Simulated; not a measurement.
# S5InZn2, PBE with spin-orbit coupling: a self-consistent calculation at fixed positions

Program: an electronic-structure code (development build), plane waves with its own PAW datasets. The cell is a crystal's, with a point defect. It was generated, and needn't be a real material.

## Input

Lengths are in Å, energies in eV and positions fractional. Keys for the starting density, mixing and convergence are left out.

```yaml
crystal:
  lattice:
    - [3.89827, 0.001231, 0.002509]
    - [-1.948068, 3.372687, -0.002287]
    - [-1.938726, 1.119042, 15.619278]
  atoms:
    - { symbol: S, position: [0.580597, 0.38854, 0.813693] }
    - { symbol: S, position: [0.450005, 0.488988, 0.413401] }
    - { symbol: S, position: [0.749874, 0.23922, 0.220465] }
    - { symbol: S, position: [0.007797, 0.976764, 0.024951] }
    - { symbol: S, position: [0.839047, 0.090192, 0.595062] }
    - { symbol: In, position: [0.959814, 0.051448, 0.770108] }
    - { symbol: Zn, position: [0.717989, 0.334189, 0.075463] }
    - { symbol: Zn, position: [0.561744, 0.453146, 0.567842] }
kpoints:
  mp_grid: { grid: [5, 5, 2], shift: [0.5, 0.0, 0.0] }
magnetization:
  noncollinear: true
  spin_orbit: true
scf:
  occupations: { method: gaussian, width: 0.0719 }
hamiltonian:
  pseudopotentials: { kind: paw_fr }
  xc: pbe
basis:
  ecutwfc: 420
```

## Result

- Free energy: -16746.7339 eV per cell, -2093.3417 eV per atom (its zero depends on the PAW datasets)
- Energy extrapolated to zero smearing: -16746.7237 eV per cell
- Valence electrons: 67
- k-points at the start of the run: 26
- Spin: spinor wavefunctions, with every site's spin moment under 0.01 μB

Electrons near each atom are the smooth valence density's integral over a sphere (radii in Å: S 1.32, In 1.40, Zn 1.40). The spheres may overlap, only waves up to 11 Å⁻¹ are summed, and the values aren't ionic charges.

| Atom | Electrons |
|---|---|
| S 1 | 5.60 |
| S 2 | 4.86 |
| S 3 | 4.88 |
| S 4 | 5.28 |
| S 5 | 5.46 |
| In 6 | 11.74 |
| Zn 7 | 11.43 |
| Zn 8 | 11.57 |

Long-wave Fourier components of the smooth valence density, as its integral over the cell times exp(-iG·r), in electrons:

| h k l | d, Å | Re | Im |
|---|---|---|---|
| 0 0 1 | 15.621 | 0.66 | 10.9 |
| 0 0 2 | 7.810 | 3.53 | -14.6 |
| 0 0 3 | 5.207 | -6.41 | -9.94 |
| 0 0 4 | 3.905 | 4.44 | -25.5 |
| 1 0 0 | 3.368 | -2.95 | 20.3 |
| 1 -1 -1 | 3.365 | -7.44 | -19.3 |
| 0 1 0 | 3.365 | -4.67 | -19.4 |
| 1 0 -1 | 3.341 | 9.96 | -0.05 |
| 1 -1 0 | 3.341 | 11.3 | -6.55 |
| 0 1 1 | 3.339 | 7.34 | 2.22 |
| 1 0 1 | 3.245 | 9.82 | 8.99 |
| 0 1 -1 | 3.242 | 7.02 | -10.3 |
| 1 -1 -2 | 3.241 | 5.99 | -13.8 |
| 1 -1 1 | 3.176 | -14.0 | 10.0 |

A later search on this cell and these settings reached a state 34 meV per atom lower, so the state above isn't the ground state.
